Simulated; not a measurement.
# O4F4Sb4, r2SCAN: a self-consistent calculation at fixed positions

Program: an electronic-structure code (development build), plane waves with its own PAW datasets. The cell is a crystal's, with a point defect. It was generated, and needn't be a real material. It carries a charge of -1 e.

## Input

Lengths are in Å, energies in eV and positions fractional. Keys for the starting density, mixing and convergence are left out.

```yaml
crystal:
  lattice:
    - [8.870903, 0.09539, 0.008374]
    - [0.044067, 4.048676, 0.008778]
    - [0.005175, 0.011742, 5.385569]
  atoms:
    - { symbol: O, position: [0.038855, 0.762578, 0.061677] }
    - { symbol: O, position: [0.435068, 0.268773, 0.601906] }
    - { symbol: O, position: [0.541255, 0.77768, 0.40566] }
    - { symbol: O, position: [0.946594, 0.281585, 0.891897] }
    - { symbol: F, position: [0.263293, 0.287506, 0.045663] }
    - { symbol: F, position: [0.237352, 0.778912, 0.554818] }
    - { symbol: F, position: [0.775673, 0.243678, 0.456795] }
    - { symbol: F, position: [0.711924, 0.753403, 0.944427] }
    - { symbol: Sb, position: [0.080985, 0.256988, 0.219109] }
    - { symbol: Sb, position: [0.435344, 0.768087, 0.73605] }
    - { symbol: Sb, position: [0.573575, 0.264374, 0.255689] }
    - { symbol: Sb, position: [0.927945, 0.777143, 0.772618] }
kpoints:
  mp_grid: { grid: [2, 5, 4], shift: [0.0, 0.0, 0.0] }
magnetization:
  spin_polarized: false
scf:
  occupations: { method: fermi_dirac }
  lower_state_search: "off"
hamiltonian:
  pseudopotentials: { kind: paw }
  xc: r2scan
total_charge: -1
basis:
  ecutwfc: 500
```

## Result

- Free energy: -31499.7514 eV per cell, -2624.9793 eV per atom (its zero depends on the PAW datasets)
- Energy extrapolated to zero smearing: -31499.6830 eV per cell
- Valence electrons: 113
- k-points at the start of the run: 22
- Spin: not polarised

Electrons near each atom are the smooth valence density's integral over a sphere (radii in Å: O 0.95, F 0.96, Sb 1.40). The spheres may overlap, only waves up to 11 Å⁻¹ are summed, and the values aren't ionic charges.

| Atom | Electrons |
|---|---|
| O 1 | 5.87 |
| O 2 | 5.73 |
| O 3 | 5.77 |
| O 4 | 5.78 |
| F 5 | 6.80 |
| F 6 | 6.75 |
| F 7 | 6.72 |
| F 8 | 6.72 |
| Sb 9 | 13.27 |
| Sb 10 | 13.26 |
| Sb 11 | 13.00 |
| Sb 12 | 13.47 |

Long-wave Fourier components of the smooth valence density, as the integral over the cell of the density times exp(-iG·r), in electrons:

| h k l | d, Å | Re | Im |
|---|---|---|---|
| 1 0 0 | 8.869 | -0.96 | -0.48 |
| 0 0 1 | 5.386 | 2.84 | 2.56 |
| 1 0 1 | 4.607 | 17.6 | 1.16 |
| 1 0 -1 | 4.600 | 18.4 | -0.60 |
| 2 0 0 | 4.435 | 20.4 | -0.22 |
| 0 1 0 | 4.048 | 1.30 | -0.05 |
| 1 1 0 | 3.713 | -0.76 | -0.65 |
| 1 -1 0 | 3.653 | 1.34 | 2.26 |
| 2 0 1 | 3.426 | -32.2 | -2.46 |
| 2 0 -1 | 3.420 | 36.6 | -5.46 |
| 0 1 1 | 3.243 | -36.3 | 2.99 |
| 0 1 -1 | 3.229 | 30.5 | -3.11 |
| 1 1 1 | 3.064 | -17.0 | 2.44 |
| 1 1 -1 | 3.050 | -18.1 | 2.12 |

This state isn't known to be the ground state.
